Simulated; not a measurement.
# Pb2I2Se2, a composed functional: a self-consistent calculation at fixed positions

Program: an electronic-structure code (development build), plane waves with its own PAW datasets. The cell is a known structure type with other elements put in, then strained and with its atoms displaced. It was generated, and needn't be a real material.

## Input

Lengths are in Å, energies in eV and positions fractional. Keys for the starting density, mixing and convergence are left out.

```yaml
crystal:
  lattice:
    - [4.604417, 0.089695, 0.002567]
    - [0.089695, 4.51665, 0.004059]
    - [0.005331, 0.008429, 9.507453]
  atoms:
    - { symbol: Pb, position: [0.232991, 0.259251, 0.153132] }
    - { symbol: Pb, position: [0.758888, 0.766221, 0.842582] }
    - { symbol: I, position: [0.247121, 0.251952, 0.679965] }
    - { symbol: I, position: [0.754502, 0.759257, 0.33029] }
    - { symbol: Se, position: [0.735748, 0.260154, 0.999868] }
    - { symbol: Se, position: [0.245739, 0.746151, 0.999019] }
kpoints:
  mp_grid: { grid: [4, 4, 2], shift: [0.0, 0.5, 0.0] }
magnetization:
  spin_polarized: false
scf:
  occupations: { method: fermi_dirac }
  lower_state_search: "off"
hamiltonian:
  pseudopotentials: { kind: paw }
  xc: { exchange: { pbe: 0.11, rpw86: 0.89 }, correlation: lyp }
basis:
  ecutwfc: 420
```

## Result

- Free energy: -50039.7777 eV per cell, -8339.9629 eV per atom (its zero depends on the PAW datasets)
- Energy extrapolated to zero smearing: -50039.6698 eV per cell
- Valence electrons: 94
- k-points at the start of the run: 16
- Spin: not polarised

Electrons near each atom are the smooth valence density's integral over a sphere (radii in Å: Pb 1.40, I 1.40, Se 1.40). The spheres may overlap, only waves up to 11 Å⁻¹ are summed, and the values aren't ionic charges.

| Atom | Electrons |
|---|---|
| Pb 1 | 12.06 |
| Pb 2 | 12.05 |
| I 3 | 15.05 |
| I 4 | 15.03 |
| Se 5 | 15.15 |
| Se 6 | 15.16 |

Long-wave Fourier components of the smooth valence density, as its integral over the cell times exp(-iG·r), in electrons:

| h k l | d, Å | Re | Im |
|---|---|---|---|
| 0 0 1 | 9.507 | 30.3 | 0.76 |
| 0 0 2 | 4.754 | 3.35 | 1.00 |
| 1 0 0 | 4.602 | 1.45 | -0.01 |
| 0 1 0 | 4.514 | -0.11 | -0.03 |
| 1 0 1 | 4.144 | 6.47 | -1.47 |
| 1 0 -1 | 4.140 | -6.85 | -0.46 |
| 0 1 1 | 4.080 | 5.29 | -0.44 |
| 0 1 -1 | 4.075 | -7.67 | -1.40 |
| 1 0 2 | 3.308 | -34.2 | 0.40 |
| 1 0 -2 | 3.305 | 31.1 | 0.97 |
| 1 1 0 | 3.288 | -14.8 | 2.63 |
| 0 1 2 | 3.276 | -34.1 | 2.59 |
| 0 1 -2 | 3.271 | 31.2 | -1.05 |
| 0 0 3 | 3.169 | 27.9 | -2.40 |

This state isn't known to be the ground state.
